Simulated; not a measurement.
# Nb4Tl2, PBE: a self-consistent calculation at fixed positions

Program: an electronic-structure code (development build), plane waves with its own PAW datasets. The cell is a known structure type with other elements put in, then strained and with its atoms displaced. It was generated, and needn't be a real material.

## Input

Lengths are in Å, energies in eV and positions fractional. Keys for the starting density, mixing and convergence are left out.

```yaml
crystal:
  lattice:
    - [5.032802, -0.06432, 0.011598]
    - [-2.572104, 4.211783, 0.07055]
    - [0.014208, 0.107999, 6.040364]
  atoms:
    - { symbol: Nb, position: [0.259216, 0.595217, 0.814357] }
    - { symbol: Nb, position: [0.679398, 0.322059, 0.261812] }
    - { symbol: Tl, position: [0.275989, 0.620872, 0.258838] }
    - { symbol: Tl, position: [0.626792, 0.339969, 0.760078] }
    - { symbol: Nb, position: [0.001662, 0.978033, 0.998761] }
    - { symbol: Nb, position: [0.020815, 0.057359, 0.509273] }
kpoints:
  mp_grid: { grid: [4, 4, 3], shift: [0.5, 0.5, 0.0] }
magnetization:
  spin_polarized: false
scf:
  occupations: { method: fermi_dirac }
  lower_state_search: "off"
hamiltonian:
  pseudopotentials: { kind: paw }
  xc: pbe
basis:
  ecutwfc: 420
```

## Result

- Free energy: -41093.6042 eV per cell, -6848.9340 eV per atom (its zero depends on the PAW datasets)
- Energy extrapolated to zero smearing: -41093.5140 eV per cell
- Valence electrons: 78
- k-points at the start of the run: 24
- Spin: not polarised

Electrons near each atom are the smooth valence density's integral over a sphere (radii in Å: Nb 1.40, Tl 1.40). The spheres may overlap, only waves up to 11 Å⁻¹ are summed, and the values aren't ionic charges.

| Atom | Electrons |
|---|---|
| Nb 1 | 11.32 |
| Nb 2 | 11.23 |
| Tl 3 | 11.67 |
| Tl 4 | 11.57 |
| Nb 5 | 11.23 |
| Nb 6 | 11.18 |

Long-wave Fourier components of the smooth valence density, as its integral over the cell times exp(-iG·r), in electrons:

| h k l | d, Å | Re | Im |
|---|---|---|---|
| 0 0 1 | 6.037 | 3.59 | -0.12 |
| 1 -1 0 | 4.361 | 0.25 | 0.12 |
| 1 0 0 | 4.261 | 5.91 | -4.72 |
| 0 1 0 | 4.176 | -5.55 | -6.54 |
| 1 -1 -1 | 3.559 | -2.98 | -5.18 |
| 1 0 1 | 3.520 | 0.73 | -2.70 |
| 1 -1 1 | 3.511 | 1.03 | 3.68 |
| 0 1 1 | 3.494 | -0.48 | 4.89 |
| 1 0 -1 | 3.444 | -0.87 | -1.09 |
| 0 1 -1 | 3.378 | -3.09 | 5.82 |
| 0 0 2 | 3.019 | -11.7 | 7.01 |
| 2 -1 0 | 2.516 | 30.4 | 6.10 |
| 1 -1 -2 | 2.499 | 22.3 | 5.67 |
| 1 0 2 | 2.490 | 20.8 | -2.01 |

This state isn't known to be the ground state.
